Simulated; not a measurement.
# Ba4Mn2Te2O12, RPBE: a self-consistent calculation at fixed positions

Program: an electronic-structure code (development build), plane waves with its own PAW datasets. The cell is strained, with displaced atoms. It was generated, and needn't be a real material.

## Input

Lengths are in Å, energies in eV and positions fractional. Keys for the starting density, mixing and convergence are left out.

```yaml
crystal:
  lattice:
    - [-4.438882, -0.082528, 4.253006]
    - [4.177207, -0.1337, 3.991331]
    - [-0.051172, 8.48142, -0.216228]
  atoms:
    - { symbol: Ba, position: [0.000931, 0.495518, 0.272355] }
    - { symbol: Ba, position: [0.49161, 0.00551, 0.751765] }
    - { symbol: Ba, position: [0.01074, 0.489918, 0.747494] }
    - { symbol: Ba, position: [0.492798, 0.985182, 0.248727] }
    - { symbol: Mn, position: [0.992352, 0.99428, 0.016093] }
    - { symbol: Mn, position: [0.496678, 0.503498, 0.494399] }
    - { symbol: Te, position: [0.990696, 0.015702, 0.495358] }
    - { symbol: Te, position: [0.475083, 0.481899, 0.998266] }
    - { symbol: O, position: [0.238911, 0.757248, 0.511118] }
    - { symbol: O, position: [0.734502, 0.242614, 0.01666] }
    - { symbol: O, position: [0.00774, 0.010807, 0.275109] }
    - { symbol: O, position: [0.520436, 0.51143, 0.760782] }
    - { symbol: O, position: [0.274422, 0.741857, 0.994972] }
    - { symbol: O, position: [0.749918, 0.229526, 0.49679] }
    - { symbol: O, position: [0.990898, 0.996749, 0.723139] }
    - { symbol: O, position: [0.490823, 0.499418, 0.240931] }
    - { symbol: O, position: [0.271918, 0.263483, 0.003775] }
    - { symbol: O, position: [0.774609, 0.784744, 0.499502] }
    - { symbol: O, position: [0.266468, 0.247804, 0.497292] }
    - { symbol: O, position: [0.737247, 0.742941, 0.990876] }
kpoints:
  mp_grid: { grid: [3, 3, 2], shift: [0.5, 0.0, 0.0] }
magnetization:
  spin_polarized: false
scf:
  occupations: { method: fermi_dirac }
  lower_state_search: "off"
hamiltonian:
  pseudopotentials: { kind: paw }
  xc: rpbe
basis:
  ecutwfc: 420
```

## Result

- Free energy: -52452.8567 eV per cell, -2622.6428 eV per atom (its zero depends on the PAW datasets)
- Energy extrapolated to zero smearing: -52452.4794 eV per cell
- Valence electrons: 174
- k-points at the start of the run: 10
- Spin: not polarised

Electrons near each atom are the smooth valence density's integral over a sphere (radii in Å: Ba 1.40, Mn 1.40, Te 1.40, O 0.95). The spheres may overlap, only waves up to 11 Å⁻¹ are summed, and the values aren't ionic charges.

| Atom | Electrons |
|---|---|
| Ba 1 | 7.38 |
| Ba 2 | 7.37 |
| Ba 3 | 7.36 |
| Ba 4 | 7.38 |
| Mn 5 | 14.05 |
| Mn 6 | 14.20 |
| Te 7 | 15.13 |
| Te 8 | 15.00 |
| O 9 | 5.61 |
| O 10 | 5.59 |
| O 11 | 5.75 |
| O 12 | 5.63 |
| O 13 | 5.67 |
| O 14 | 5.69 |
| O 15 | 5.68 |
| O 16 | 5.65 |
| O 17 | 5.86 |
| O 18 | 5.77 |
| O 19 | 5.65 |
| O 20 | 5.58 |

Long-wave Fourier components of the smooth valence density, as the integral over the cell of the density times exp(-iG·r), in electrons:

| h k l | d, Å | Re | Im |
|---|---|---|---|
| 0 0 1 | 8.472 | -2.42 | -2.14 |
| 1 0 0 | 6.140 | -1.90 | -1.63 |
| 0 1 0 | 5.767 | 1.55 | -2.16 |
| 1 0 -1 | 5.041 | -5.97 | -0.42 |
| 1 0 1 | 4.905 | -6.48 | -2.72 |
| 0 1 -1 | 4.874 | -2.06 | 1.57 |
| 0 1 1 | 4.668 | -5.10 | -1.07 |
| 1 -1 0 | 4.301 | 46.2 | 4.49 |
| 0 0 2 | 4.236 | 46.5 | 0.02 |
| 1 1 0 | 4.112 | 45.9 | 5.61 |
| 1 -1 1 | 3.858 | 0.54 | -2.37 |
| 1 -1 -1 | 3.813 | -0.91 | 0.79 |
| 1 1 -1 | 3.778 | -0.90 | 3.99 |
| 1 1 1 | 3.626 | -1.15 | -0.27 |

This state isn't known to be the ground state. Spin polarisation was switched off, and a magnetic state may lie much lower.
